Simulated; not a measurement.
# F8Cr2K4, r2SCAN: a self-consistent calculation at fixed positions

Program: an electronic-structure code (development build), plane waves with its own PAW datasets. The cell is a known structure type with other elements put in, at an estimated volume. It was generated, and needn't be a real material.

## Input

Lengths are in Å, energies in eV and positions fractional. Keys for the starting density, mixing and convergence are left out.

```yaml
crystal:
  lattice:
    - [-5.844654, 0.0, 0.0]
    - [0.0, -5.844654, 0.0]
    - [2.922327, 0.0, 6.302679]
  atoms:
    - { symbol: F, position: [0.7676, 0.7676, 0.0] }
    - { symbol: F, position: [0.2324, 0.2324, 0.0] }
    - { symbol: F, position: [0.2676, 0.7324, 0.0] }
    - { symbol: F, position: [0.7324, 0.2676, 0.0] }
    - { symbol: Cr, position: [0.0, 0.0, 0.0], spin: 3.0 }
    - { symbol: Cr, position: [0.5, 0.5, 0.0], spin: 3.0 }
    - { symbol: F, position: [0.1523, 0.0, 0.3046] }
    - { symbol: F, position: [0.3477, 0.5, 0.6954] }
    - { symbol: F, position: [0.8477, 0.0, 0.6954] }
    - { symbol: F, position: [0.6523, 0.5, 0.3046] }
    - { symbol: K, position: [0.3568, 0.0, 0.7136] }
    - { symbol: K, position: [0.1432, 0.5, 0.2864] }
    - { symbol: K, position: [0.6432, 0.0, 0.2864] }
    - { symbol: K, position: [0.8568, 0.5, 0.7136] }
kpoints:
  mp_grid: { grid: [4, 3, 3], shift: [0.0, 0.0, 0.0] }
magnetization:
  spin_polarized: true
scf:
  occupations: { method: fermi_dirac, width: 0.0167 }
hamiltonian:
  pseudopotentials: { kind: paw }
  xc: r2scan
basis:
  ecutwfc: 500
```

## Result

- Free energy: -19430.4455 eV per cell, -1387.8890 eV per atom (its zero depends on the PAW datasets)
- Energy extrapolated to zero smearing: -19430.4455 eV per cell
- Valence electrons: 120
- k-points at the start of the run: 14
- Spin: collinear
- Total spin moment of the cell: about 8.0 μB

Electrons near each atom are the smooth valence density's integral over a sphere (radii in Å: F 0.96, Cr 1.40, K 1.40). The spheres may overlap, only waves up to 11 Å⁻¹ are summed, and the values aren't ionic charges. The spin moments are the program's own, from other spheres that don't overlap.

| Atom | Electrons | Spin moment, μB |
|---|---|---|
| F 1 | 6.79 | 0.05 |
| F 2 | 6.79 | 0.05 |
| F 3 | 6.79 | 0.05 |
| F 4 | 6.79 | 0.05 |
| Cr 5 | 13.97 | 3.02 |
| Cr 6 | 13.97 | 3.02 |
| F 7 | 6.76 | 0.02 |
| F 8 | 6.76 | 0.02 |
| F 9 | 6.76 | 0.02 |
| F 10 | 6.76 | 0.02 |
| K 11 | 7.85 | 0.00 |
| K 12 | 7.85 | 0.00 |
| K 13 | 7.85 | 0.00 |
| K 14 | 7.85 | 0.00 |

Long-wave Fourier components of the smooth valence density, as its integral over the cell times exp(-iG·r), in electrons:

| h k l | d, Å | Re | Im |
|---|---|---|---|
| 0 0 1 | 6.303 | 36.0 | 0.00 |
| 1 1 0 | 3.927 | 20.8 | 0.00 |
| 1 1 -1 | 3.927 | 20.8 | 0.00 |
| 1 -1 0 | 3.927 | 20.8 | 0.00 |
| 1 -1 -1 | 3.927 | 20.8 | 0.00 |
| 0 0 2 | 3.151 | 5.47 | 0.00 |
| 1 1 1 | 2.946 | 15.6 | 0.00 |
| 1 1 -2 | 2.946 | 15.6 | 0.00 |
| 1 -1 1 | 2.946 | 15.6 | 0.00 |
| 1 -1 -2 | 2.946 | 15.6 | 0.00 |
| 0 2 0 | 2.922 | 38.9 | 0.00 |
| 2 0 -1 | 2.922 | 38.9 | 0.00 |
| 0 2 1 | 2.651 | -13.9 | 0.00 |
| 0 2 -1 | 2.651 | -13.9 | 0.00 |

This state isn't known to be the ground state.
